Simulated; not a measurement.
# Tm4InGe4Os2, PBE: a self-consistent calculation at fixed positions

Program: an electronic-structure code (development build), plane waves with its own PAW datasets. The cell is a slab in vacuum. It was generated, and needn't be a real material.

## Input

Lengths are in Å, energies in eV and positions fractional. Keys for the starting density, mixing and convergence are left out.

```yaml
crystal:
  lattice:
    - [8.212788, 0.0, 0.0]
    - [3.335963, -7.701468, 0.0]
    - [0.0, 0.0, 20.25603053]
  atoms:
    - { symbol: Tm, position: [0.774044, 0.168658, 0.58037188] }
    - { symbol: Tm, position: [0.172602, 0.53631, 0.46399379] }
    - { symbol: Tm, position: [0.663573, 0.835051, 0.48638683] }
    - { symbol: Tm, position: [0.28832, 0.848644, 0.56838681] }
    - { symbol: In, position: [0.984974, 0.953576, 0.43610634] }
    - { symbol: Ge, position: [0.391193, 0.722165, 0.41962812] }
    - { symbol: Ge, position: [0.578877, 0.226299, 0.4479251] }
    - { symbol: Ge, position: [0.09924, 0.20646, 0.50577941] }
    - { symbol: Ge, position: [0.843548, 0.499894, 0.54155578] }
    - { symbol: Os, position: [0.39385, 0.185654, 0.53961678] }
    - { symbol: Os, position: [0.536008, 0.512262, 0.51129974] }
kpoints:
  mp_grid: { grid: [3, 3, 1], shift: [0.5, 0.0, 0.0] }
magnetization:
  spin_polarized: false
scf:
  occupations: { method: methfessel_paxton, width: 0.0381 }
hamiltonian:
  pseudopotentials: { kind: paw }
  xc: pbe
efield:
  axis: 3
  dipole_correction: true
  amplitude: 0.006
basis:
  ecutwfc: 420
```

## Result

- Free energy: -97186.7387 eV per cell, -8835.1581 eV per atom (its zero depends on the PAW datasets)
- Energy extrapolated to zero smearing: -97186.7435 eV per cell
- Valence electrons: 193
- k-points at the start of the run: 5
- Spin: not polarised

Electrons near each atom are the smooth valence density's integral over a sphere (radii in Å: Tm 1.40, In 1.40, Ge 1.40, Os 1.40). The spheres may overlap, only waves up to 11 Å⁻¹ are summed, and the values aren't ionic charges.

| Atom | Electrons |
|---|---|
| Tm 1 | 20.85 |
| Tm 2 | 20.84 |
| Tm 3 | 20.84 |
| Tm 4 | 20.84 |
| In 5 | 11.36 |
| Ge 6 | 12.81 |
| Ge 7 | 12.87 |
| Ge 8 | 12.95 |
| Ge 9 | 12.88 |
| Os 10 | 14.65 |
| Os 11 | 14.71 |

Long-wave Fourier components of the smooth valence density, as its integral over the cell times exp(-iG·r), in electrons:

| h k l | d, Å | Re | Im |
|---|---|---|---|
| 0 0 1 | 20.256 | -181 | 6.30 |
| 0 0 2 | 10.128 | 148 | -10.6 |
| 0 1 0 | 7.702 | 5.32 | 0.28 |
| 1 0 0 | 7.536 | -20.9 | -3.66 |
| 0 1 1 | 7.199 | 8.41 | 6.74 |
| 0 1 -1 | 7.199 | -14.4 | -6.91 |
| 1 0 1 | 7.063 | 13.5 | 4.06 |
| 1 0 -1 | 7.063 | 25.9 | 2.78 |
| 1 1 0 | 6.939 | 21.2 | -0.76 |
| 0 0 3 | 6.752 | -102 | 11.7 |
| 1 1 1 | 6.564 | -5.18 | 3.94 |
| 1 1 -1 | 6.564 | -26.6 | -2.88 |
| 0 1 2 | 6.130 | -22.8 | -12.2 |
| 0 1 -2 | 6.130 | 16.4 | 11.4 |

This state isn't known to be the ground state.
